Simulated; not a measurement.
# LiCs2Te6Ga, a composed functional: a self-consistent calculation at fixed positions

Program: an electronic-structure code (development build), plane waves with its own PAW datasets. The cell is a known structure type with other elements put in, then strained and with its atoms displaced. It was generated, and needn't be a real material.

## Input

Lengths are in Å, energies in eV and positions fractional. Keys for the starting density, mixing and convergence are left out.

```yaml
crystal:
  lattice:
    - [3.724422, 6.263525, -0.032506]
    - [-3.786411, 6.299314, -0.102513]
    - [0.056978, -0.063445, 6.304139]
  atoms:
    - { symbol: Li, position: [0.980853, 0.994043, 0.481687] }
    - { symbol: Cs, position: [0.356104, 0.31825, 0.234511] }
    - { symbol: Cs, position: [0.672639, 0.666318, 0.73716] }
    - { symbol: Te, position: [0.152258, 0.120774, 0.730396] }
    - { symbol: Te, position: [0.720808, 0.126513, 0.792372] }
    - { symbol: Te, position: [0.166961, 0.70982, 0.760517] }
    - { symbol: Te, position: [0.267221, 0.854882, 0.246401] }
    - { symbol: Te, position: [0.845721, 0.849629, 0.185345] }
    - { symbol: Te, position: [0.875208, 0.277089, 0.251282] }
    - { symbol: Ga, position: [0.028107, 0.013013, 0.990149] }
kpoints:
  mp_grid: { grid: [3, 3, 3], shift: [0.5, 0.5, 0.5] }
magnetization:
  spin_polarized: false
scf:
  occupations: { method: fermi_dirac, width: 0.0163 }
  lower_state_search: "off"
hamiltonian:
  pseudopotentials: { kind: paw }
  xc: { exchange: { b88: 0.66, rpbe: 0.34 }, correlation: lyp }
basis:
  ecutwfc: 420
```

## Result

- Free energy: -57317.3779 eV per cell, -5731.7378 eV per atom (its zero depends on the PAW datasets)
- Energy extrapolated to zero smearing: -57317.3733 eV per cell
- Valence electrons: 130
- k-points at the start of the run: 14
- Spin: not polarised

Electrons near each atom are the smooth valence density's integral over a sphere (radii in Å: Li 1.40, Cs 1.40, Te 1.40, Ga 1.40). The spheres may overlap, only waves up to 11 Å⁻¹ are summed, and the values aren't ionic charges.

| Atom | Electrons |
|---|---|
| Li 1 | 3.80 |
| Cs 2 | 6.72 |
| Cs 3 | 6.73 |
| Te 4 | 14.41 |
| Te 5 | 14.29 |
| Te 6 | 14.28 |
| Te 7 | 14.36 |
| Te 8 | 14.22 |
| Te 9 | 14.33 |
| Ga 10 | 13.61 |

Long-wave Fourier components of the smooth valence density, as its integral over the cell times exp(-iG·r), in electrons:

| h k l | d, Å | Re | Im |
|---|---|---|---|
| 0 1 0 | 6.472 | 39.0 | 1.36 |
| 1 0 0 | 6.419 | 35.6 | -3.35 |
| 0 0 1 | 6.302 | 17.8 | 0.93 |
| 1 1 0 | 6.280 | 36.5 | -2.89 |
| 0 1 -1 | 4.576 | 10.1 | -0.03 |
| 1 0 1 | 4.508 | 15.9 | 2.77 |
| 1 1 -1 | 4.495 | 14.2 | 5.20 |
| 1 0 -1 | 4.486 | 3.58 | 6.06 |
| 0 1 1 | 4.457 | 14.8 | 3.97 |
| 1 1 1 | 4.403 | 4.25 | 8.47 |
| 1 -1 0 | 3.755 | 4.17 | -0.01 |
| 1 2 0 | 3.672 | 2.97 | -2.29 |
| 2 1 0 | 3.642 | 1.87 | -14.2 |
| 1 -1 1 | 3.252 | 6.74 | 0.43 |

This state isn't known to be the ground state.
